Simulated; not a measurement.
# O, PBEsol: a self-consistent calculation at fixed positions

Program: an electronic-structure code (development build), plane waves with its own PAW datasets. The system is an isolated atom, molecule or cluster in a periodic box.

## Input

Lengths are in Å, energies in eV and positions fractional. Keys for the starting density, mixing and convergence are left out.

```yaml
crystal:
  lattice:
    - [8.506587, 0.0, 0.0]
    - [0.0, 8.505795, 0.0]
    - [0.0, 0.0, 11.608613]
  atoms:
    - { symbol: O, position: [0.81138, 0.424716, 0.076157] }
kpoints:
  mp_grid: { grid: [1, 1, 1], shift: [0.0, 0.0, 0.0] }
magnetization:
  spin_polarized: false
scf:
  occupations: { method: fermi_dirac }
  lower_state_search: "off"
hamiltonian:
  pseudopotentials: { kind: paw }
  xc: pbesol
basis:
  ecutwfc: 420
```

## Result

- Free energy: -553.4477 eV per cell, -553.4477 eV per atom (its zero depends on the PAW datasets)
- Energy extrapolated to zero smearing: -553.2568 eV per cell
- Valence electrons: 6
- k-points at the start of the run: 1
- Spin: not polarised

Electrons near each atom are the smooth valence density's integral over a sphere (radii in Å: O 0.95). The spheres may overlap, only waves up to 11 Å⁻¹ are summed, and the values aren't ionic charges.

| Atom | Electrons |
|---|---|
| O 1 | 5.00 |

Long-wave Fourier components of the smooth valence density, as its integral over the cell times exp(-iG·r), in electrons:

| h k l | d, Å | Re | Im |
|---|---|---|---|
| 0 0 1 | 11.609 | 5.19 | -2.69 |
| 1 0 0 | 8.507 | 2.15 | 5.29 |
| 0 1 0 | 8.506 | -5.09 | -2.60 |
| 1 0 1 | 6.862 | 4.23 | 3.62 |
| 1 0 -1 | 6.862 | -0.52 | 5.54 |
| 0 1 1 | 6.861 | -5.57 | 0.03 |
| 0 1 -1 | 6.861 | -3.23 | -4.53 |
| 1 1 0 | 6.015 | 0.47 | -5.43 |
| 1 -1 0 | 6.015 | -4.12 | -3.56 |
| 0 0 2 | 5.804 | 3.11 | -4.42 |
| 1 1 1 | 5.340 | -2.02 | -4.91 |
| 1 1 -1 | 5.340 | 2.85 | -4.48 |
| 1 -1 1 | 5.340 | -5.17 | -1.23 |
| 1 -1 -1 | 5.340 | -1.97 | -4.93 |

This state isn't known to be the ground state.
